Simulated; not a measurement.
# Cl2, PBE: a self-consistent calculation at fixed positions

Program: an electronic-structure code (development build), plane waves with its own PAW datasets. The system is an isolated atom, molecule or cluster in a periodic box.

## Input

Lengths are in Å, energies in eV and positions fractional. Keys for the starting density, mixing and convergence are left out.

```yaml
crystal:
  lattice:
    - [9.194053, 0.0, 0.0]
    - [0.0, 9.194053, 0.0]
    - [0.0, 0.0, 9.194053]
  atoms:
    - { symbol: Cl, position: [0.5, 0.5, 0.401852957], spin: 1.0 }
    - { symbol: Cl, position: [0.5, 0.5, 0.598147043], spin: 1.0 }
kpoints:
  mp_grid: { grid: [1, 1, 1], shift: [0.0, 0.0, 0.0] }
magnetization:
  spin_polarized: true
scf:
  occupations: { method: gaussian, width: 0.0923 }
hamiltonian:
  pseudopotentials: { kind: paw }
  xc: pbe
basis:
  ecutwfc: 420
```

## Result

- Free energy: -2158.3659 eV per cell, -1079.1829 eV per atom (its zero depends on the PAW datasets)
- Energy extrapolated to zero smearing: -2158.3659 eV per cell
- Valence electrons: 14
- k-points at the start of the run: 1
- Spin: collinear, with every site's spin moment under 0.01 μB

Electrons near each atom are the smooth valence density's integral over a sphere (radii in Å: Cl 1.28). The spheres may overlap, only waves up to 11 Å⁻¹ are summed, and the values aren't ionic charges.

| Atom | Electrons |
|---|---|
| Cl 1 | 6.54 |
| Cl 2 | 6.54 |

Long-wave Fourier components of the smooth valence density, as its integral over the cell times exp(-iG·r), in electrons:

| h k l | d, Å | Re | Im |
|---|---|---|---|
| 0 0 1 | 9.194 | -10.6 | 0.00 |
| 0 1 0 | 9.194 | -12.9 | 0.00 |
| 1 0 0 | 9.194 | -12.9 | 0.00 |
| 0 1 1 | 6.501 | 9.79 | 0.00 |
| 0 1 -1 | 6.501 | 9.79 | 0.00 |
| 1 0 1 | 6.501 | 9.79 | 0.00 |
| 1 0 -1 | 6.501 | 9.79 | 0.00 |
| 1 1 0 | 6.501 | 11.9 | 0.00 |
| 1 -1 0 | 6.501 | 11.9 | 0.00 |
| 1 1 1 | 5.308 | -9.05 | 0.00 |
| 1 1 -1 | 5.308 | -9.05 | 0.00 |
| 1 -1 1 | 5.308 | -9.05 | 0.00 |
| 1 -1 -1 | 5.308 | -9.05 | 0.00 |
| 0 0 2 | 4.597 | 3.38 | 0.00 |

This state isn't known to be the ground state.
